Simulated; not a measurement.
# Se6Zn4, RPBE: a self-consistent calculation at fixed positions

Program: an electronic-structure code (development build), plane waves with its own PAW datasets. The cell is a known structure type with other elements put in, at an estimated volume. It was generated, and needn't be a real material.

## Input

Lengths are in Å, energies in eV and positions fractional. Keys for the starting density, mixing and convergence are left out.

```yaml
crystal:
  lattice:
    - [0.0, 6.787249, 0.0]
    - [5.889678, -3.393624, 0.0]
    - [3.813183, 0.0, -6.321198]
  atoms:
    - { symbol: Se, position: [0.75, 0.3334, 0.0] }
    - { symbol: Se, position: [0.5834, 0.3334, 0.5] }
    - { symbol: Se, position: [0.0833, 0.0, 0.0] }
    - { symbol: Se, position: [0.9167, 0.0, 0.5] }
    - { symbol: Se, position: [0.4166, 0.6666, 0.0] }
    - { symbol: Se, position: [0.25, 0.6666, 0.5] }
    - { symbol: Zn, position: [0.4583, 0.0832, 0.875] }
    - { symbol: Zn, position: [0.6249, 0.0832, 0.375] }
    - { symbol: Zn, position: [0.125, 0.4166, 0.875] }
    - { symbol: Zn, position: [0.2916, 0.4166, 0.375] }
kpoints:
  mp_grid: { grid: [3, 4, 3], shift: [0.5, 0.5, 0.0] }
magnetization:
  spin_polarized: false
scf:
  occupations: { method: fermi_dirac, width: 0.0224 }
  lower_state_search: "off"
hamiltonian:
  pseudopotentials: { kind: paw }
  xc: rpbe
total_charge: 2
basis:
  ecutwfc: 420
```

## Result

- Free energy: -46161.0657 eV per cell, -4616.1066 eV per atom (its zero depends on the PAW datasets)
- Energy extrapolated to zero smearing: -46161.0552 eV per cell
- Valence electrons: 142
- k-points at the start of the run: 18
- Spin: not polarised

Electrons near each atom are the smooth valence density's integral over a sphere (radii in Å: Se 1.40, Zn 1.40). The spheres may overlap, only waves up to 11 Å⁻¹ are summed, and the values aren't ionic charges.

| Atom | Electrons |
|---|---|
| Se 1 | 14.85 |
| Se 2 | 14.85 |
| Se 3 | 14.63 |
| Se 4 | 14.63 |
| Se 5 | 14.85 |
| Se 6 | 14.86 |
| Zn 7 | 11.38 |
| Zn 8 | 11.38 |
| Zn 9 | 11.38 |
| Zn 10 | 11.38 |

Long-wave Fourier components of the smooth valence density, as its integral over the cell times exp(-iG·r), in electrons:

| h k l | d, Å | Re | Im |
|---|---|---|---|
| 1 0 0 | 5.631 | -13.0 | -12.9 |
| 1 -1 0 | 5.631 | -13.0 | 12.9 |
| 0 1 0 | 5.043 | -0.09 | -20.5 |
| 1 0 1 | 4.978 | 10.2 | 0.02 |
| 1 -1 -1 | 4.978 | -10.2 | 0.01 |
| 1 0 -1 | 3.707 | -0.04 | -9.21 |
| 1 -1 1 | 3.707 | 0.03 | -9.20 |
| 0 1 2 | 3.661 | 18.4 | 0.03 |
| 1 1 1 | 3.398 | 0.02 | -52.7 |
| 1 -2 -1 | 3.398 | -0.01 | -52.7 |
| 2 -1 0 | 3.394 | 52.7 | 0.00 |
| 1 -1 -2 | 3.174 | 10.6 | 10.6 |
| 1 0 2 | 3.174 | 10.6 | -10.6 |
| 0 0 2 | 3.161 | 67.0 | 34.4 |

This state isn't known to be the ground state.
